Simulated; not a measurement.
# O2Ho2S, r2SCAN: a self-consistent calculation at fixed positions

Program: an electronic-structure code (development build), plane waves with its own PAW datasets. The cell is a known structure type with other elements put in, at an estimated volume. It was generated, and needn't be a real material.

## Input

Lengths are in Å, energies in eV and positions fractional. Keys for the starting density, mixing and convergence are left out.

```yaml
crystal:
  lattice:
    - [3.727661, 0.0, 0.0]
    - [-1.863831, 3.22825, 0.0]
    - [0.0, 0.0, 6.624995]
  atoms:
    - { symbol: O, position: [0.3333, 0.6667, 0.62] }
    - { symbol: O, position: [0.6667, 0.3333, 0.38] }
    - { symbol: Ho, position: [0.3333, 0.6667, 0.29] }
    - { symbol: Ho, position: [0.6667, 0.3333, 0.71] }
    - { symbol: S, position: [0.0, 0.0, 0.0] }
kpoints:
  mp_grid: { grid: [6, 6, 3], shift: [0.0, 0.0, 0.0] }
magnetization:
  spin_polarized: false
scf:
  occupations: { method: gaussian, width: 0.0808 }
  lower_state_search: standard
hamiltonian:
  pseudopotentials: { kind: paw }
  xc: r2scan
basis:
  ecutwfc: 500
```

## Result

- Free energy: -24709.0770 eV per cell, -4941.8154 eV per atom (its zero depends on the PAW datasets)
- Energy extrapolated to zero smearing: -24709.0157 eV per cell
- Valence electrons: 60
- k-points at the start of the run: 34
- Spin: not polarised

Electrons near each atom are the smooth valence density's integral over a sphere (radii in Å: O 0.95, Ho 1.40, S 1.32). The spheres may overlap, only waves up to 11 Å⁻¹ are summed, and the values aren't ionic charges.

| Atom | Electrons |
|---|---|
| O 1 | 5.79 |
| O 2 | 5.79 |
| Ho 3 | 19.04 |
| Ho 4 | 19.04 |
| S 5 | 5.42 |

Long-wave Fourier components of the smooth valence density, as its integral over the cell times exp(-iG·r), in electrons:

| h k l | d, Å | Re | Im |
|---|---|---|---|
| 0 0 1 | 6.625 | -12.5 | 0.00 |
| 0 0 2 | 3.312 | -21.4 | 0.00 |
| 1 0 0 | 3.228 | -16.0 | 0.00 |
| 0 1 0 | 3.228 | -16.0 | 0.00 |
| 1 -1 0 | 3.228 | -16.0 | 0.00 |
| 0 1 1 | 2.902 | 25.9 | 0.00 |
| 0 1 -1 | 2.902 | -7.69 | 0.00 |
| 1 0 1 | 2.902 | -7.69 | 0.00 |
| 1 0 -1 | 2.902 | 25.9 | 0.00 |
| 1 -1 1 | 2.902 | 26.0 | 0.00 |
| 1 -1 -1 | 2.902 | -7.70 | 0.00 |
| 0 1 2 | 2.312 | 7.94 | 0.00 |
| 0 1 -2 | 2.312 | 13.6 | 0.00 |
| 1 0 2 | 2.312 | 13.6 | 0.00 |

This state isn't known to be the ground state.
